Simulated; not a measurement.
# NdS2Rb, HSE06: a self-consistent calculation at fixed positions

Program: an electronic-structure code (development build), plane waves with its own PAW datasets. The cell matches entry 4030793 of the Crystallography Open Database, at 1.049 times its volume per atom.

## Input

Lengths are in Å, energies in eV and positions fractional. Keys for the starting density, mixing and convergence are left out.

```yaml
crystal:
  lattice:
    - [2.13060135, 1.23009969, 7.75361088]
    - [-2.13060135, 1.23009969, 7.75361088]
    - [0.0, -2.46020955, 7.75361088]
  atoms:
    - { symbol: Nd, position: [0.5, 0.5, 0.5], spin: 3.0 }
    - { symbol: S, position: [0.2327, 0.2327, 0.2327] }
    - { symbol: S, position: [0.7673, 0.7673, 0.7673] }
    - { symbol: Rb, position: [0.0, 0.0, 0.0] }
kpoints:
  mp_grid: { grid: [3, 3, 3], shift: [0, 0, 0] }
magnetization:
  spin_polarized: true
scf:
  occupations: { method: fermi_dirac, width: 0.0249 }
hamiltonian:
  pseudopotentials: { kind: paw }
  xc: hse06
basis:
  ecutwfc: 420
```

## Result

The hybrid ran on the mesh above. Its free energy and density were then corrected to a 5×5×5 mesh, by adding the change that a PBE run showed between the two meshes.

- Free energy: -12416.8933 eV per cell, -3104.2233 eV per atom (its zero depends on the PAW datasets)
- Valence electrons: 35
- Spin: collinear
- Total spin moment of the cell: about 3.0 μB

Electrons near each atom are the smooth valence density's integral over a sphere (radii in Å: Nd 1.40, S 1.32, Rb 1.40). The spheres may overlap, only waves up to 11 Å⁻¹ are summed, and the values aren't ionic charges. The spin moments are the program's own, from other spheres that don't overlap.

| Atom | Electrons | Spin moment, μB |
|---|---|---|
| Nd 1 | 11.31 | 3.00 |
| S 2 | 5.36 | -0.03 |
| S 3 | 5.36 | -0.03 |
| Rb 4 | 7.47 | 0.00 |

Long-wave Fourier components of the smooth valence density, as its integral over the cell times exp(-iG·r), in electrons:

| h k l | d, Å | Re | Im |
|---|---|---|---|
| 1 1 1 | 7.754 | -7.85 | 0.00 |
| 2 2 2 | 3.877 | 7.73 | 0.00 |
| 0 0 1 | 3.645 | -1.96 | 0.00 |
| 1 0 0 | 3.645 | -1.96 | 0.00 |
| 0 1 0 | 3.645 | -1.96 | 0.00 |
| 1 1 0 | 3.518 | 5.98 | 0.00 |
| 1 0 1 | 3.518 | 5.98 | 0.00 |
| 0 1 1 | 3.518 | 5.98 | 0.00 |
| 1 1 2 | 3.116 | 16.4 | 0.00 |
| 2 1 1 | 3.116 | 16.4 | 0.00 |
| 1 2 1 | 3.116 | 16.4 | 0.00 |
| 2 1 2 | 2.891 | 0.38 | 0.00 |
| 2 2 1 | 2.891 | 0.38 | 0.00 |
| 1 2 2 | 2.891 | 0.38 | 0.00 |

This state isn't known to be the ground state. A hybrid can settle in a wrong state on a partly filled d or f shell, so these values are doubtful.
